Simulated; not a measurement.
# Ru2F4, revPBE: a self-consistent calculation at fixed positions

Program: an electronic-structure code (development build), plane waves with its own PAW datasets. The cell is a known structure type with other elements put in, then strained and with its atoms displaced. It was generated, and needn't be a real material.

## Input

Lengths are in Å, energies in eV and positions fractional. Keys for the starting density, mixing and convergence are left out.

```yaml
crystal:
  lattice:
    - [3.881781, -0.081171, -0.005931]
    - [-0.098242, 4.909708, 0.042532]
    - [-0.004496, 0.026643, 3.039469]
  atoms:
    - { symbol: Ru, position: [0.002172, 0.025328, 0.054265] }
    - { symbol: Ru, position: [0.470272, 0.451274, 0.488637] }
    - { symbol: F, position: [0.266663, 0.371096, 0.91157] }
    - { symbol: F, position: [0.764541, 0.624133, 0.963525] }
    - { symbol: F, position: [0.699799, 0.1285, 0.498478] }
    - { symbol: F, position: [0.259616, 0.869685, 0.468378] }
kpoints:
  mp_grid: { grid: [5, 4, 6], shift: [0.5, 0.0, 0.5] }
magnetization:
  spin_polarized: false
scf:
  occupations: { method: methfessel_paxton, width: 0.1221 }
  lower_state_search: "off"
hamiltonian:
  pseudopotentials: { kind: paw }
  xc: revpbe
basis:
  ecutwfc: 420
```

## Result

- Free energy: -14993.4455 eV per cell, -2498.9076 eV per atom (its zero depends on the PAW datasets)
- Energy extrapolated to zero smearing: -14993.4463 eV per cell
- Valence electrons: 60
- k-points at the start of the run: 60
- Spin: not polarised

Electrons near each atom are the smooth valence density's integral over a sphere (radii in Å: Ru 1.40, F 0.96). The spheres may overlap, only waves up to 11 Å⁻¹ are summed, and the values aren't ionic charges.

| Atom | Electrons |
|---|---|
| Ru 1 | 15.97 |
| Ru 2 | 17.23 |
| F 3 | 7.31 |
| F 4 | 6.79 |
| F 5 | 6.92 |
| F 6 | 6.88 |

Long-wave Fourier components of the smooth valence density, as its integral over the cell times exp(-iG·r), in electrons:

| h k l | d, Å | Re | Im |
|---|---|---|---|
| 0 1 0 | 4.906 | 0.31 | -5.99 |
| 1 0 0 | 3.879 | -2.02 | -2.53 |
| 1 -1 0 | 3.105 | 18.4 | -1.80 |
| 0 0 1 | 3.039 | -1.47 | -1.08 |
| 1 1 0 | 2.984 | 16.5 | 4.23 |
| 0 1 1 | 2.604 | 3.94 | -3.80 |
| 0 1 -1 | 2.564 | 1.65 | 7.14 |
| 0 2 0 | 2.453 | 13.3 | 2.03 |
| 1 0 -1 | 2.395 | 16.2 | 4.20 |
| 1 0 1 | 2.389 | 16.8 | 0.01 |
| 1 -1 -1 | 2.186 | 13.2 | 1.16 |
| 1 -1 1 | 2.158 | 11.3 | 2.02 |
| 1 1 1 | 2.139 | -11.9 | -10.2 |
| 1 1 -1 | 2.120 | -8.07 | 0.61 |

This state isn't known to be the ground state.
